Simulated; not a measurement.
# Ba2NH, a composed functional: a self-consistent calculation at fixed positions

Program: an electronic-structure code (development build), plane waves with its own PAW datasets. The cell is a crystal's, with a point defect. It was generated, and needn't be a real material.

## Input

Lengths are in Å, energies in eV and positions fractional. Keys for the starting density, mixing and convergence are left out.

```yaml
crystal:
  lattice:
    - [4.158777, 0.012474, -0.03128]
    - [-2.068586, 3.546093, -0.003873]
    - [-0.060276, -2.406447, 6.899606]
  atoms:
    - { symbol: Ba, position: [0.527124, 0.028067, 0.517087] }
    - { symbol: "N", position: [0.176552, 0.435309, 0.71547] }
    - { symbol: Ba, position: [0.77002, 0.547658, 0.295212] }
    - { symbol: H, position: [0.971691, 0.000918, 0.017127] }
kpoints:
  mp_grid: { grid: [5, 5, 3], shift: [0.0, 0.5, 0.5] }
magnetization:
  spin_polarized: false
scf:
  occupations: { method: fermi_dirac }
  lower_state_search: "off"
hamiltonian:
  pseudopotentials: { kind: paw }
  xc:
    exchange: { pbe: { weight: 1.0, kappa: 0.974, mu: 0.1269 } }
    correlation: pbesol
basis:
  ecutwfc: 420
```

## Result

- Free energy: -12124.0419 eV per cell, -3031.0105 eV per atom (its zero depends on the PAW datasets)
- Energy extrapolated to zero smearing: -12123.9943 eV per cell
- Valence electrons: 26
- k-points at the start of the run: 38
- Spin: not polarised

Electrons near each atom are the smooth valence density's integral over a sphere (radii in Å: Ba 1.40, N 1.02, H 0.66). The spheres may overlap, only waves up to 11 Å⁻¹ are summed, and the values aren't ionic charges.

| Atom | Electrons |
|---|---|
| Ba 1 | 7.73 |
| N 2 | 4.35 |
| Ba 3 | 7.63 |
| H 4 | 0.51 |

Long-wave Fourier components of the smooth valence density, as its integral over the cell times exp(-iG·r), in electrons:

| h k l | d, Å | Re | Im |
|---|---|---|---|
| 0 0 1 | 6.886 | -10.1 | -2.06 |
| 1 0 0 | 3.534 | -1.22 | 1.82 |
| 1 -1 0 | 3.531 | -3.01 | -0.33 |
| 0 1 -1 | 3.507 | -4.30 | -0.18 |
| 0 0 2 | 3.443 | -1.91 | -0.18 |
| 1 0 -1 | 3.418 | -2.79 | -1.61 |
| 1 -1 1 | 3.374 | -2.69 | -0.90 |
| 0 1 0 | 3.348 | -2.38 | -0.97 |
| 1 -1 -1 | 2.952 | 10.2 | 1.50 |
| 0 1 -2 | 2.942 | 10.5 | 1.06 |
| 1 0 1 | 2.927 | 9.28 | -0.07 |
| 1 0 -2 | 2.739 | -1.10 | 0.74 |
| 1 -1 2 | 2.695 | 0.43 | 0.33 |
| 0 1 1 | 2.679 | 1.24 | 0.43 |

This state isn't known to be the ground state.
